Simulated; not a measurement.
# BeK4As2, r2SCAN: a self-consistent calculation at fixed positions

Program: an electronic-structure code (development build), plane waves with its own PAW datasets. The cell is strained, with displaced atoms. It was generated, and needn't be a real material.

## Input

Lengths are in Å, energies in eV and positions fractional. Keys for the starting density, mixing and convergence are left out.

```yaml
crystal:
  lattice:
    - [2.825356, 4.776841, 0.014773]
    - [-2.768317, 4.74391, 0.042496]
    - [-0.060983, -3.123525, 8.622007]
  atoms:
    - { symbol: Be, position: [0.019028, 0.977612, 0.008037] }
    - { symbol: K, position: [0.383651, 0.37409, 0.132418] }
    - { symbol: K, position: [0.634761, 0.632375, 0.871326] }
    - { symbol: As, position: [0.09125, 0.073917, 0.247697] }
    - { symbol: As, position: [0.915137, 0.92147, 0.75321] }
    - { symbol: K, position: [0.195098, 0.199941, 0.624641] }
    - { symbol: K, position: [0.794542, 0.788559, 0.373297] }
kpoints:
  mp_grid: { grid: [4, 4, 2], shift: [0.0, 0.0, 0.0] }
magnetization:
  spin_polarized: false
scf:
  occupations: { method: gaussian, width: 0.0764 }
  lower_state_search: "off"
hamiltonian:
  pseudopotentials: { kind: paw }
  xc: r2scan
basis:
  ecutwfc: 500
```

## Result

- Free energy: -15996.1474 eV per cell, -2285.1639 eV per atom (its zero depends on the PAW datasets)
- Energy extrapolated to zero smearing: -15996.1474 eV per cell
- Valence electrons: 68
- k-points at the start of the run: 20
- Spin: not polarised

Electrons near each atom are the smooth valence density's integral over a sphere (radii in Å: Be 1.31, K 1.40, As 1.40). The spheres may overlap, only waves up to 11 Å⁻¹ are summed, and the values aren't ionic charges.

| Atom | Electrons |
|---|---|
| Be 1 | 1.91 |
| K 2 | 7.85 |
| K 3 | 7.85 |
| As 4 | 14.16 |
| As 5 | 14.09 |
| K 6 | 7.85 |
| K 7 | 7.85 |

Long-wave Fourier components of the smooth valence density, as its integral over the cell times exp(-iG·r), in electrons:

| h k l | d, Å | Re | Im |
|---|---|---|---|
| 0 0 1 | 8.640 | 1.87 | -0.26 |
| 1 0 0 | 4.763 | 17.7 | 0.09 |
| 0 1 0 | 4.730 | 18.4 | 0.82 |
| 1 1 -1 | 4.672 | 15.8 | 0.86 |
| 1 0 -1 | 4.544 | 3.42 | -0.62 |
| 1 1 0 | 4.485 | 2.67 | -0.78 |
| 0 1 -1 | 4.478 | 2.28 | 0.07 |
| 0 0 2 | 4.320 | -25.0 | 0.05 |
| 0 1 1 | 3.883 | -15.9 | 0.56 |
| 1 0 1 | 3.877 | -17.7 | 1.20 |
| 1 1 -2 | 3.815 | -15.7 | 1.14 |
| 1 0 -2 | 3.545 | 1.74 | 0.19 |
| 1 1 1 | 3.527 | 1.11 | 0.23 |
| 0 1 -2 | 3.496 | 1.09 | 0.06 |

This state isn't known to be the ground state.
